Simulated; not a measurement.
# La2Se4V2O2, r2SCAN: a self-consistent calculation at fixed positions

Program: an electronic-structure code (development build), plane waves with its own PAW datasets. The cell is a slab in vacuum. It was generated, and needn't be a real material.

## Input

Lengths are in Å, energies in eV and positions fractional. Keys for the starting density, mixing and convergence are left out.

```yaml
crystal:
  lattice:
    - [8.222198, 0.0, 0.0]
    - [0.02703, 6.130293, 0.0]
    - [0.0, 0.0, 20.34643548]
  atoms:
    - { symbol: La, position: [0.774857, 0.387809, 0.46315338] }
    - { symbol: La, position: [0.229581, 0.397783, 0.58223641] }
    - { symbol: Se, position: [0.801145, 0.898036, 0.41776359] }
    - { symbol: Se, position: [0.173946, 0.078112, 0.42964921] }
    - { symbol: Se, position: [0.550019, 0.140513, 0.55237396] }
    - { symbol: Se, position: [0.467319, 0.600939, 0.49211231] }
    - { symbol: V, position: [0.9915, 0.869869, 0.52304744], spin: 2.0 }
    - { symbol: V, position: [0.484423, 0.97593, 0.42844641], spin: 2.0 }
    - { symbol: O, position: [0.930019, 0.155711, 0.55198848] }
    - { symbol: O, position: [0.065612, 0.570607, 0.50820567] }
kpoints:
  mp_grid: { grid: [3, 3, 1], shift: [0.5, 0.5, 0.0] }
magnetization:
  spin_polarized: true
scf:
  occupations: { method: fermi_dirac }
hamiltonian:
  pseudopotentials: { kind: paw }
  xc: r2scan
efield:
  axis: 3
  dipole_correction: true
basis:
  ecutwfc: 500
```

## Result

- Free energy: -41420.1644 eV per cell, -4142.0164 eV per atom (its zero depends on the PAW datasets)
- Energy extrapolated to zero smearing: -41420.1152 eV per cell
- Valence electrons: 124
- k-points at the start of the run: 5
- Spin: collinear
- Total spin moment of the cell: about 4.0 μB

Electrons near each atom are the smooth valence density's integral over a sphere (radii in Å: La 1.40, Se 1.40, V 1.40, O 0.95). The spheres may overlap, only waves up to 11 Å⁻¹ are summed, and the values aren't ionic charges. The spin moments are the program's own, from other spheres that don't overlap.

| Atom | Electrons | Spin moment, μB |
|---|---|---|
| La 1 | 8.08 | 0.02 |
| La 2 | 8.13 | 0.02 |
| Se 3 | 15.05 | -0.09 |
| Se 4 | 14.89 | -0.27 |
| Se 5 | 14.97 | -0.13 |
| Se 6 | 15.05 | -0.10 |
| V 7 | 12.16 | 1.42 |
| V 8 | 11.71 | 2.30 |
| O 9 | 5.57 | -0.17 |
| O 10 | 5.64 | -0.07 |

Long-wave Fourier components of the smooth valence density, as its integral over the cell times exp(-iG·r), in electrons:

| h k l | d, Å | Re | Im |
|---|---|---|---|
| 0 0 1 | 20.346 | -115 | -9.05 |
| 0 0 2 | 10.173 | 89.5 | 15.2 |
| 1 0 0 | 8.222 | -4.26 | 2.21 |
| 1 0 1 | 7.623 | 8.67 | -2.52 |
| 1 0 -1 | 7.623 | -0.28 | -1.79 |
| 0 0 3 | 6.782 | -55.8 | -16.4 |
| 1 0 2 | 6.395 | -10.8 | 2.24 |
| 1 0 -2 | 6.395 | 2.94 | 1.63 |
| 0 1 0 | 6.130 | 26.5 | -3.17 |
| 0 1 1 | 5.870 | -15.2 | -9.93 |
| 0 1 -1 | 5.870 | -30.3 | 14.4 |
| 0 1 2 | 5.251 | -0.55 | 20.4 |
| 0 1 -2 | 5.251 | 25.4 | -19.5 |
| 1 0 3 | 5.232 | 9.42 | -1.00 |

This state isn't known to be the ground state.
